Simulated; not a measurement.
# Fe6Li6As6, PBE: a self-consistent calculation at fixed positions

Program: an electronic-structure code (development build), plane waves with its own PAW datasets. The cell is a slab in vacuum. It was generated, and needn't be a real material.

## Input

Lengths are in Å, energies in eV and positions fractional. Keys for the starting density, mixing and convergence are left out.

```yaml
crystal:
  lattice:
    - [7.362761, 0.0, 0.0]
    - [-0.054429, 3.876687, 0.0]
    - [0.0, 0.0, 18.654366]
  atoms:
    - { symbol: Fe, position: [0.043103, 0.967849, 0.022726] }
    - { symbol: Fe, position: [0.295583, 0.968572, 0.200872] }
    - { symbol: Fe, position: [0.583456, 0.976084, 0.381925] }
    - { symbol: Fe, position: [0.185911, 0.475452, 0.110146] }
    - { symbol: Fe, position: [0.418218, 0.508556, 0.293959] }
    - { symbol: Fe, position: [0.70387, 0.512567, 0.465174] }
    - { symbol: Li, position: [0.332601, 0.981788, 0.070232] }
    - { symbol: Li, position: [0.595674, 0.965767, 0.235821] }
    - { symbol: Li, position: [0.851048, 0.970564, 0.417518] }
    - { symbol: Li, position: [0.879284, 0.479164, 0.069856] }
    - { symbol: Li, position: [0.090813, 0.483069, 0.230261] }
    - { symbol: Li, position: [0.396497, 0.442417, 0.411693] }
    - { symbol: As, position: [0.992214, 0.939579, 0.142377] }
    - { symbol: As, position: [0.247223, 0.989792, 0.325775] }
    - { symbol: As, position: [0.52876, 0.966422, 0.505832] }
    - { symbol: As, position: [0.466984, 0.486037, 0.149119] }
    - { symbol: As, position: [0.776533, 0.472175, 0.329025] }
    - { symbol: As, position: [0.016716, 0.48813, 0.49809] }
kpoints:
  mp_grid: { grid: [3, 5, 1], shift: [0.5, 0.5, 0.0] }
magnetization:
  spin_polarized: false
scf:
  occupations: { method: fermi_dirac }
  lower_state_search: "off"
hamiltonian:
  pseudopotentials: { kind: paw }
  xc: pbe
basis:
  ecutwfc: 420
```

## Result

- Free energy: -57243.8025 eV per cell, -3180.2113 eV per atom (its zero depends on the PAW datasets)
- Energy extrapolated to zero smearing: -57243.4677 eV per cell
- Valence electrons: 204
- k-points at the start of the run: 8
- Spin: not polarised

Electrons near each atom are the smooth valence density's integral over a sphere (radii in Å: Fe 1.40, Li 1.40, As 1.40). The spheres may overlap, only waves up to 11 Å⁻¹ are summed, and the values aren't ionic charges.

| Atom | Electrons |
|---|---|
| Fe 1 | 15.48 |
| Fe 2 | 15.97 |
| Fe 3 | 15.87 |
| Fe 4 | 16.05 |
| Fe 5 | 15.80 |
| Fe 6 | 15.84 |
| Li 7 | 3.20 |
| Li 8 | 2.97 |
| Li 9 | 3.45 |
| Li 10 | 3.01 |
| Li 11 | 3.05 |
| Li 12 | 3.21 |
| As 13 | 14.35 |
| As 14 | 14.19 |
| As 15 | 14.05 |
| As 16 | 14.30 |
| As 17 | 13.99 |
| As 18 | 13.74 |

Long-wave Fourier components of the smooth valence density, as the integral over the cell of the density times exp(-iG·r), in electrons:

| h k l | d, Å | Re | Im |
|---|---|---|---|
| 0 0 1 | 18.654 | -23.4 | -118 |
| 0 0 2 | 9.327 | 13.0 | -3.84 |
| 1 0 0 | 7.362 | -11.2 | -19.0 |
| 1 0 1 | 6.848 | 10.9 | -22.2 |
| 1 0 -1 | 6.848 | 58.9 | -57.4 |
| 0 0 3 | 6.218 | -22.5 | -32.5 |
| 1 0 2 | 5.779 | -10.6 | 0.13 |
| 1 0 -2 | 5.779 | 58.3 | 53.1 |
| 1 0 3 | 4.750 | 15.1 | -9.46 |
| 1 0 -3 | 4.750 | -11.6 | 15.2 |
| 0 0 4 | 4.664 | -0.62 | -9.73 |
| 1 0 4 | 3.940 | -4.00 | -4.45 |
| 1 0 -4 | 3.940 | 17.4 | 13.2 |
| 0 1 0 | 3.877 | -1.30 | 10.3 |

This state isn't known to be the ground state. Spin polarisation was switched off, and a magnetic state may lie much lower.
